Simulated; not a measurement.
# Mg4O4H4Cd4, PBE: a self-consistent calculation at fixed positions

Program: an electronic-structure code (development build), plane waves with its own PAW datasets. The cell is a known structure type with other elements put in, at an estimated volume. It was generated, and needn't be a real material.

## Input

Lengths are in Å, energies in eV and positions fractional. Keys for the starting density, mixing and convergence are left out.

```yaml
crystal:
  lattice:
    - [11.245165, 0.0, 0.0]
    - [0.0, 3.410549, 0.0]
    - [0.0, 0.0, 5.190811]
  atoms:
    - { symbol: Mg, position: [0.1322, 0.75, 0.5109] }
    - { symbol: Mg, position: [0.3678, 0.25, 0.0109] }
    - { symbol: Mg, position: [0.6322, 0.75, 0.9891] }
    - { symbol: Mg, position: [0.8678, 0.25, 0.4891] }
    - { symbol: O, position: [0.4517, 0.75, 0.7816] }
    - { symbol: O, position: [0.0483, 0.25, 0.2816] }
    - { symbol: O, position: [0.9517, 0.75, 0.7184] }
    - { symbol: O, position: [0.5483, 0.25, 0.2184] }
    - { symbol: H, position: [0.9247, 0.75, 0.916] }
    - { symbol: H, position: [0.5753, 0.25, 0.416] }
    - { symbol: H, position: [0.4247, 0.75, 0.584] }
    - { symbol: H, position: [0.0753, 0.25, 0.084] }
    - { symbol: Cd, position: [0.2047, 0.25, 0.7473] }
    - { symbol: Cd, position: [0.2953, 0.75, 0.2473] }
    - { symbol: Cd, position: [0.7047, 0.25, 0.7527] }
    - { symbol: Cd, position: [0.7953, 0.75, 0.2527] }
kpoints:
  mp_grid: { grid: [2, 5, 4], shift: [0.0, 0.5, 0.0] }
magnetization:
  spin_polarized: false
scf:
  occupations: { method: gaussian, width: 0.0175 }
  lower_state_search: "off"
hamiltonian:
  pseudopotentials: { kind: paw }
  xc: pbe
total_charge: -1
basis:
  ecutwfc: 420
```

## Result

- Free energy: -43025.4766 eV per cell, -2689.0923 eV per atom (its zero depends on the PAW datasets)
- Energy extrapolated to zero smearing: -43025.4757 eV per cell
- Valence electrons: 149
- k-points at the start of the run: 18
- Spin: not polarised

Electrons near each atom are the smooth valence density's integral over a sphere (radii in Å: Mg 1.40, O 0.95, H 0.66, Cd 1.40). The spheres may overlap, only waves up to 11 Å⁻¹ are summed, and the values aren't ionic charges.

| Atom | Electrons |
|---|---|
| Mg 1 | 9.81 |
| Mg 2 | 9.81 |
| Mg 3 | 9.81 |
| Mg 4 | 9.81 |
| O 5 | 5.74 |
| O 6 | 5.74 |
| O 7 | 5.74 |
| O 8 | 5.74 |
| H 9 | 0.84 |
| H 10 | 0.84 |
| H 11 | 0.84 |
| H 12 | 0.84 |
| Cd 13 | 19.20 |
| Cd 14 | 19.20 |
| Cd 15 | 19.20 |
| Cd 16 | 19.20 |

Long-wave Fourier components of the smooth valence density, as its integral over the cell times exp(-iG·r), in electrons:

| h k l | d, Å | Re | Im |
|---|---|---|---|
| 2 0 0 | 5.623 | -42.6 | 0.00 |
| 1 0 1 | 4.713 | -24.5 | 0.00 |
| 1 0 -1 | 4.713 | -24.5 | 0.00 |
| 2 0 1 | 3.814 | 23.1 | 0.00 |
| 2 0 -1 | 3.814 | -23.1 | 0.00 |
| 3 0 1 | 3.039 | 21.7 | 0.00 |
| 3 0 -1 | 3.039 | 21.7 | 0.00 |
| 2 1 0 | 2.916 | -12.2 | 0.00 |
| 2 -1 0 | 2.916 | 12.2 | 0.00 |
| 0 1 1 | 2.850 | 31.5 | 0.00 |
| 0 1 -1 | 2.850 | -31.5 | 0.00 |
| 4 0 0 | 2.811 | 0.03 | 0.00 |
| 1 1 1 | 2.763 | -19.0 | 0.00 |
| 1 1 -1 | 2.763 | -19.0 | 0.00 |

This state isn't known to be the ground state.
